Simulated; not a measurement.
# Nd2Cr2As2O10Pb4Fe3Cl, a composed functional: a self-consistent calculation at fixed positions

Program: an electronic-structure code (development build), plane waves with its own PAW datasets. The cell is a stack of two films. It was generated, and needn't be a real material.

## Input

Lengths are in Å, energies in eV and positions fractional. Keys for the starting density, mixing and convergence are left out.

```yaml
crystal:
  lattice:
    - [3.978569, 0.001032, 0.093519]
    - [0.001032, 4.048039, -0.01532]
    - [0.575763, -0.09432, 24.036669]
  atoms:
    - { symbol: Nd, position: [0.176695, 0.590914, 0.332783], spin: 3.0 }
    - { symbol: Nd, position: [0.676513, 0.09304, 0.234101], spin: -3.0 }
    - { symbol: Cr, position: [0.672847, 0.591552, 0.098796], spin: -3.0 }
    - { symbol: Cr, position: [0.171199, 0.08928, 0.098772], spin: 3.0 }
    - { symbol: As, position: [0.180071, 0.585639, 0.161413] }
    - { symbol: As, position: [0.673373, 0.08945, 0.037567] }
    - { symbol: O, position: [0.671774, 0.599574, 0.284922] }
    - { symbol: O, position: [0.176996, 0.094092, 0.283524] }
    - { symbol: Pb, position: [0.170466, 0.350562, 0.497508] }
    - { symbol: Pb, position: [0.167387, 0.361051, 0.6431] }
    - { symbol: Pb, position: [0.165983, 0.356406, 0.808264] }
    - { symbol: Pb, position: [0.172597, 0.362986, 0.960061] }
    - { symbol: Fe, position: [0.668573, 0.858895, 0.72312], spin: -4.0 }
    - { symbol: Fe, position: [0.681416, 0.855798, 0.881591], spin: 4.0 }
    - { symbol: Fe, position: [0.675958, 0.864059, 0.415597], spin: -4.0 }
    - { symbol: O, position: [0.172237, 0.854804, 0.70708] }
    - { symbol: O, position: [0.674245, 0.370434, 0.707761] }
    - { symbol: O, position: [0.671977, 0.861986, 0.793223] }
    - { symbol: O, position: [0.167564, 0.857871, 0.873435] }
    - { symbol: O, position: [0.667073, 0.371423, 0.873609] }
    - { symbol: O, position: [0.674923, 0.856418, 0.958987] }
    - { symbol: O, position: [0.170212, 0.861467, 0.442951] }
    - { symbol: O, position: [0.672335, 0.35935, 0.442895] }
    - { symbol: Cl, position: [0.667751, 0.857209, 0.571427] }
kpoints:
  mp_grid: { grid: [5, 5, 1], shift: [0.5, 0.5, 0.0] }
magnetization:
  spin_polarized: true
scf:
  occupations: { method: cold, width: 0.0272 }
hamiltonian:
  pseudopotentials: { kind: paw }
  xc: { exchange: pbe, correlation: pbe }
basis:
  ecutwfc: 420
```

## Result

- Free energy: -98954.3640 eV per cell, -4123.0985 eV per atom (its zero depends on the PAW datasets)
- Energy extrapolated to zero smearing: -98954.3642 eV per cell
- Valence electrons: 257
- k-points at the start of the run: 13
- Spin: collinear

Electrons near each atom are the smooth valence density's integral over a sphere (radii in Å: Nd 1.40, Cr 1.40, As 1.40, O 0.95, Pb 1.40, Fe 1.40, Cl 1.28). The spheres may overlap, only waves up to 11 Å⁻¹ are summed, and the values aren't ionic charges. The spin moments are the program's own, from other spheres that don't overlap.

| Atom | Electrons | Spin moment, μB |
|---|---|---|
| Nd 1 | 11.66 | 2.95 |
| Nd 2 | 11.58 | -2.88 |
| Cr 3 | 13.37 | -2.36 |
| Cr 4 | 13.38 | 2.49 |
| As 5 | 14.30 | 0.02 |
| As 6 | 14.36 | 0.00 |
| O 7 | 5.70 | -0.01 |
| O 8 | 5.71 | -0.01 |
| Pb 9 | 11.90 | -0.01 |
| Pb 10 | 11.81 | -0.01 |
| Pb 11 | 11.80 | 0.01 |
| Pb 12 | 11.79 | 0.00 |
| Fe 13 | 16.34 | -2.93 |
| Fe 14 | 16.11 | 3.04 |
| Fe 15 | 15.34 | -3.15 |
| O 16 | 5.59 | -0.12 |
| O 17 | 5.59 | -0.11 |
| O 18 | 5.70 | -0.24 |
| O 19 | 5.62 | 0.11 |
| O 20 | 5.61 | 0.11 |
| O 21 | 5.60 | 0.07 |
| O 22 | 5.61 | -0.14 |
| O 23 | 5.59 | -0.14 |
| Cl 24 | 6.18 | -0.02 |

Long-wave Fourier components of the smooth valence density, as its integral over the cell times exp(-iG·r), in electrons:

| h k l | d, Å | Re | Im |
|---|---|---|---|
| 0 0 1 | 24.016 | 23.3 | 1.84 |
| 0 0 2 | 12.008 | -5.97 | 9.22 |
| 0 0 3 | 8.005 | -7.23 | -27.2 |
| 0 0 4 | 6.004 | -9.84 | 12.8 |
| 0 0 5 | 4.803 | -33.9 | -20.1 |
| 0 1 0 | 4.048 | 9.47 | 12.6 |
| 0 0 6 | 4.003 | -16.4 | 5.65 |
| 0 1 -1 | 3.997 | 9.44 | -11.4 |
| 0 1 1 | 3.987 | 7.13 | 3.18 |
| 1 0 0 | 3.975 | -6.50 | 14.3 |
| 1 0 1 | 3.952 | -15.1 | 6.00 |
| 1 0 -1 | 3.892 | 5.10 | 14.1 |
| 0 1 -2 | 3.845 | 21.0 | -23.1 |
| 1 0 2 | 3.828 | -14.2 | -4.61 |

This state isn't known to be the ground state. An open f shell has many self-consistent states, and a run often ends in a higher one.
